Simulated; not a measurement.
# SrGaHSi, r2SCAN with spin-orbit coupling: a self-consistent calculation at fixed positions

Program: an electronic-structure code (development build), plane waves with its own PAW datasets. The cell is strained, with displaced atoms. It was generated, and needn't be a real material.

## Input

Lengths are in Å, energies in eV and positions fractional. Keys for the starting density, mixing and convergence are left out.

```yaml
crystal:
  lattice:
    - [2.169852, 3.742755, 0.02221]
    - [-2.134612, 3.722409, 0.033098]
    - [-0.013005, 0.038142, 5.140165]
  atoms:
    - { symbol: Sr, position: [0.020282, 0.984115, 0.004106] }
    - { symbol: Ga, position: [0.706511, 0.676934, 0.549664] }
    - { symbol: H, position: [0.709162, 0.652688, 0.91744] }
    - { symbol: Si, position: [0.29184, 0.374813, 0.424149] }
kpoints:
  mp_grid: { grid: [5, 5, 4], shift: [0.0, 0.0, 0.5] }
magnetization:
  noncollinear: true
  spin_orbit: true
scf:
  occupations: { method: fermi_dirac }
hamiltonian:
  pseudopotentials: { kind: paw_fr }
  xc: r2scan
basis:
  ecutwfc: 500
```

## Result

- Free energy: -7994.7988 eV per cell, -1998.6997 eV per atom (its zero depends on the PAW datasets)
- Energy extrapolated to zero smearing: -7994.7933 eV per cell
- Valence electrons: 28
- k-points at the start of the run: 50
- Spin: spinor wavefunctions, with every site's spin moment under 0.01 μB

Electrons near each atom are the smooth valence density's integral over a sphere (radii in Å: Sr 1.40, Ga 1.40, H 0.66, Si 1.40). The spheres may overlap, only waves up to 11 Å⁻¹ are summed, and the values aren't ionic charges.

| Atom | Electrons |
|---|---|
| Sr 1 | 8.00 |
| Ga 2 | 12.09 |
| H 3 | 0.65 |
| Si 4 | 3.26 |

Long-wave Fourier components of the smooth valence density, as the integral over the cell of the density times exp(-iG·r), in electrons:

| h k l | d, Å | Re | Im |
|---|---|---|---|
| 0 0 1 | 5.140 | -5.05 | 2.46 |
| 1 0 0 | 3.744 | 2.26 | 7.98 |
| 1 1 0 | 3.732 | -3.24 | -5.94 |
| 0 1 0 | 3.713 | -0.58 | 8.99 |
| 1 1 1 | 3.042 | 13.8 | 2.17 |
| 1 0 1 | 3.031 | 3.45 | -8.21 |
| 0 1 1 | 3.027 | 5.61 | -7.28 |
| 1 0 -1 | 3.022 | 10.6 | -6.55 |
| 1 1 -1 | 2.999 | 8.48 | 6.51 |
| 0 1 -1 | 2.993 | 11.8 | -4.93 |
| 0 0 2 | 2.570 | 11.1 | -4.06 |
| 2 1 0 | 2.163 | 9.49 | -4.55 |
| 1 -1 0 | 2.152 | 10.4 | -2.09 |
| 1 2 0 | 2.145 | 10.1 | -2.61 |

This state isn't known to be the ground state.
